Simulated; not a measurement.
# Cu4LiYb, r2SCAN: a self-consistent calculation at fixed positions

Program: an electronic-structure code (development build), plane waves with its own PAW datasets. The cell is a known structure type with other elements put in, then strained and with its atoms displaced. It was generated, and needn't be a real material.

## Input

Lengths are in Å, energies in eV and positions fractional. Keys for the starting density, mixing and convergence are left out.

```yaml
crystal:
  lattice:
    - [-0.007301, 3.507699, 3.411601]
    - [3.412254, -0.018322, 3.422622]
    - [3.396987, 3.503453, -0.003055]
  atoms:
    - { symbol: Cu, position: [0.361753, 0.368579, 0.381428], spin: 1.0 }
    - { symbol: Cu, position: [0.889069, 0.358221, 0.384886], spin: 1.0 }
    - { symbol: Cu, position: [0.372116, 0.355937, 0.884797], spin: 1.0 }
    - { symbol: Cu, position: [0.356182, 0.89182, 0.383333], spin: 1.0 }
    - { symbol: Li, position: [0.987902, 0.004472, 0.024838], spin: 0.0 }
    - { symbol: Yb, position: [0.736906, 0.756497, 0.762787], spin: 1.0 }
kpoints:
  mp_grid: { grid: [5, 5, 5], shift: [0.5, 0.0, 0.5] }
magnetization:
  spin_polarized: true
scf:
  occupations: { method: fermi_dirac }
hamiltonian:
  pseudopotentials: { kind: paw }
  xc: r2scan
basis:
  ecutwfc: 500
```

## Result

- Free energy: -40536.6375 eV per cell, -6756.1063 eV per atom (its zero depends on the PAW datasets)
- Energy extrapolated to zero smearing: -40536.5625 eV per cell
- Valence electrons: 103
- k-points at the start of the run: 63
- Spin: collinear
- Total spin moment of the cell: about -0.1 μB

Electrons near each atom are the smooth valence density's integral over a sphere (radii in Å: Cu 1.40, Li 1.40, Yb 1.40). The spheres may overlap, only waves up to 11 Å⁻¹ are summed, and the values aren't ionic charges. The spin moments are the program's own, from other spheres that don't overlap.

| Atom | Electrons | Spin moment, μB |
|---|---|---|
| Cu 1 | 18.98 | 0.00 |
| Cu 2 | 18.98 | 0.00 |
| Cu 3 | 18.96 | 0.00 |
| Cu 4 | 18.98 | 0.00 |
| Li 5 | 2.83 | 0.00 |
| Yb 6 | 22.14 | -0.12 |

Long-wave Fourier components of the smooth valence density, as its integral over the cell times exp(-iG·r), in electrons:

| h k l | d, Å | Re | Im |
|---|---|---|---|
| 0 1 0 | 3.996 | -15.6 | -8.27 |
| 1 0 0 | 3.979 | -18.7 | -7.37 |
| 0 0 1 | 3.973 | -20.3 | -3.33 |
| 1 1 1 | 3.969 | -20.4 | 4.83 |
| 1 0 1 | 3.515 | -20.5 | -0.06 |
| 1 1 0 | 3.419 | -19.2 | -0.90 |
| 0 1 1 | 3.408 | -17.7 | 1.96 |
| 0 1 -1 | 2.456 | 16.0 | 2.36 |
| 1 -1 0 | 2.455 | 16.4 | 0.78 |
| 2 1 1 | 2.446 | 16.1 | 2.40 |
| 1 1 2 | 2.439 | 15.6 | -5.47 |
| 1 2 1 | 2.416 | 15.7 | 2.25 |
| 1 0 -1 | 2.411 | 15.3 | 5.77 |
| 1 -1 1 | 2.115 | 19.3 | 26.7 |

This state isn't known to be the ground state.
